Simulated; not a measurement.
# Sn2Pd4Sc2SbCdAg, r2SCAN: a self-consistent calculation at fixed positions

Program: an electronic-structure code (development build), plane waves with its own PAW datasets. The cell is a stack of two films. It was generated, and needn't be a real material.

## Input

Lengths are in Å, energies in eV and positions fractional. Keys for the starting density, mixing and convergence are left out.

```yaml
crystal:
  lattice:
    - [4.568063, 0.02584, -0.030589]
    - [2.261653, -3.882127, -0.009421]
    - [-0.081129, -0.017988, 11.990267]
  atoms:
    - { symbol: Sn, position: [0.534411, 0.902788, 0.196653] }
    - { symbol: Sn, position: [0.233629, 0.593379, 0.527005] }
    - { symbol: Pd, position: [0.855222, 0.279136, 0.122412] }
    - { symbol: Pd, position: [0.565167, 0.935944, 0.444725] }
    - { symbol: Pd, position: [0.221232, 0.556942, 0.280149] }
    - { symbol: Pd, position: [0.913842, 0.241254, 0.595324] }
    - { symbol: Sc, position: [0.219623, 0.554703, 0.037955] }
    - { symbol: Sc, position: [0.894918, 0.218324, 0.370973] }
    - { symbol: Sb, position: [0.294435, 0.308044, 0.754381] }
    - { symbol: Cd, position: [0.89584, 0.006028, 0.886841] }
    - { symbol: Ag, position: [0.608429, 0.653225, 0.812746] }
kpoints:
  mp_grid: { grid: [5, 5, 2], shift: [0.5, 0.5, 0.0] }
magnetization:
  spin_polarized: false
scf:
  occupations: { method: gaussian, width: 0.2859 }
  lower_state_search: "off"
hamiltonian:
  pseudopotentials: { kind: paw }
  xc: r2scan
basis:
  ecutwfc: 500
```

## Result

- Free energy: -66677.3751 eV per cell, -6061.5796 eV per atom (its zero depends on the PAW datasets)
- Energy extrapolated to zero smearing: -66677.2853 eV per cell
- Valence electrons: 176
- k-points at the start of the run: 26
- Spin: not polarised

Electrons near each atom are the smooth valence density's integral over a sphere (radii in Å: Sn 1.40, Pd 1.40, Sc 1.40, Sb 1.40, Cd 1.40, Ag 1.40). The spheres may overlap, only waves up to 11 Å⁻¹ are summed, and the values aren't ionic charges.

| Atom | Electrons |
|---|---|
| Sn 1 | 12.38 |
| Sn 2 | 12.37 |
| Pd 3 | 17.44 |
| Pd 4 | 17.40 |
| Pd 5 | 17.41 |
| Pd 6 | 17.39 |
| Sc 7 | 9.51 |
| Sc 8 | 9.63 |
| Sb 9 | 13.26 |
| Cd 10 | 18.95 |
| Ag 11 | 18.29 |

Long-wave Fourier components of the smooth valence density, as its integral over the cell times exp(-iG·r), in electrons:

| h k l | d, Å | Re | Im |
|---|---|---|---|
| 0 0 1 | 11.989 | -5.27 | -1.85 |
| 0 0 2 | 5.995 | -8.67 | 9.20 |
| 0 0 3 | 3.997 | -34.4 | -0.02 |
| 1 0 0 | 3.960 | 6.95 | 8.03 |
| 1 1 0 | 3.921 | 11.0 | 0.08 |
| 0 1 0 | 3.895 | -4.35 | -9.31 |
| 1 0 -1 | 3.775 | 12.8 | 7.87 |
| 1 0 1 | 3.745 | -1.39 | 11.3 |
| 1 1 -1 | 3.738 | 4.16 | -2.44 |
| 1 1 1 | 3.716 | 18.1 | 5.41 |
| 0 1 1 | 3.707 | 2.84 | 4.35 |
| 0 1 -1 | 3.701 | -4.22 | 2.78 |
| 1 0 -2 | 3.324 | 19.4 | 17.6 |
| 1 1 -2 | 3.296 | 26.8 | 8.87 |

This state isn't known to be the ground state.
